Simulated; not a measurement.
# O4Cl4Ti4, r2SCAN +U: a self-consistent calculation at fixed positions

Program: an electronic-structure code (development build), plane waves with its own PAW datasets. The cell matches entry 1534961 of the Crystallography Open Database, at 0.990 times its volume per atom.

## Input

Lengths are in Å, energies in eV and positions fractional. Keys for the starting density, mixing and convergence are left out.

```yaml
crystal:
  lattice:
    - [3.77347553, 0.0, 8.01838632]
    - [0.0, 3.34988147, 0.0]
    - [3.77347553, 0.0, -8.01838632]
  atoms:
    - { symbol: O, position: [0.3473, 0.75, 0.4027] }
    - { symbol: O, position: [0.8473, 0.75, 0.9027] }
    - { symbol: O, position: [0.1527, 0.25, 0.0973] }
    - { symbol: O, position: [0.6527, 0.25, 0.5973] }
    - { symbol: Cl, position: [0.45902, 0.25, 0.79098] }
    - { symbol: Cl, position: [0.95902, 0.25, 0.29098] }
    - { symbol: Cl, position: [0.04098, 0.75, 0.70902] }
    - { symbol: Cl, position: [0.54098, 0.75, 0.20902] }
    - { symbol: Ti, position: [0.06534, 0.75, 0.18466] }
    - { symbol: Ti, position: [0.56534, 0.75, 0.68466] }
    - { symbol: Ti, position: [0.43466, 0.25, 0.31534] }
    - { symbol: Ti, position: [0.93466, 0.25, 0.81534] }
kpoints:
  mp_grid: { grid: [3, 5, 3], shift: [0.5, 0.5, 0.5] }
magnetization:
  spin_polarized: true
scf:
  occupations: { method: fermi_dirac }
hamiltonian:
  pseudopotentials: { kind: paw }
  xc: r2scan
  hubbard:
    projectors: all-electron-ortho-atomic
    sites: [{ species: Ti, l: d, u: 7.44, j: 0.71 }]
basis:
  ecutwfc: 500
```

## Result

- Free energy: -16632.4812 eV per cell, -1386.0401 eV per atom (its zero depends on the PAW datasets)
- Energy extrapolated to zero smearing: -16632.4812 eV per cell
- Valence electrons: 100
- k-points at the start of the run: 12
- Spin: collinear
- Total spin moment of the cell: about 4.0 μB

Electrons near each atom are the smooth valence density's integral over a sphere (radii in Å: O 0.95, Cl 1.28, Ti 1.40). The spheres may overlap, only waves up to 11 Å⁻¹ are summed, and the values aren't ionic charges. The spin moments are the program's own, from other spheres that don't overlap.

| Atom | Electrons | Spin moment, μB |
|---|---|---|
| O 1 | 5.88 | -0.01 |
| O 2 | 5.88 | -0.01 |
| O 3 | 5.88 | -0.01 |
| O 4 | 5.88 | -0.01 |
| Cl 5 | 6.35 | 0.01 |
| Cl 6 | 6.35 | 0.01 |
| Cl 7 | 6.35 | 0.01 |
| Cl 8 | 6.35 | 0.01 |
| Ti 9 | 11.20 | 0.71 |
| Ti 10 | 11.20 | 0.71 |
| Ti 11 | 11.20 | 0.71 |
| Ti 12 | 11.20 | 0.71 |

Long-wave Fourier components of the smooth valence density, as its integral over the cell times exp(-iG·r), in electrons:

| h k l | d, Å | Re | Im |
|---|---|---|---|
| 1 0 -1 | 8.018 | 40.9 | 0.00 |
| 2 0 -2 | 4.009 | 8.51 | 0.00 |
| 0 0 2 | 3.414 | -29.2 | 0.00 |
| 2 0 0 | 3.414 | 29.2 | 0.00 |
| 1 1 -1 | 3.091 | -13.1 | 0.00 |
| 1 -1 -1 | 3.091 | 13.1 | 0.00 |
| 1 0 -3 | 2.748 | -5.29 | 0.00 |
| 3 0 -1 | 2.748 | 5.29 | 0.00 |
| 3 0 -3 | 2.673 | 4.07 | 0.00 |
| 2 1 -2 | 2.571 | -44.7 | 0.00 |
| 2 -1 -2 | 2.571 | 44.7 | 0.00 |
| 1 1 1 | 2.505 | -1.65 | 0.00 |
| 1 -1 1 | 2.505 | 1.65 | 0.00 |
| 0 1 2 | 2.391 | 7.34 | 0.00 |

This state isn't known to be the ground state.
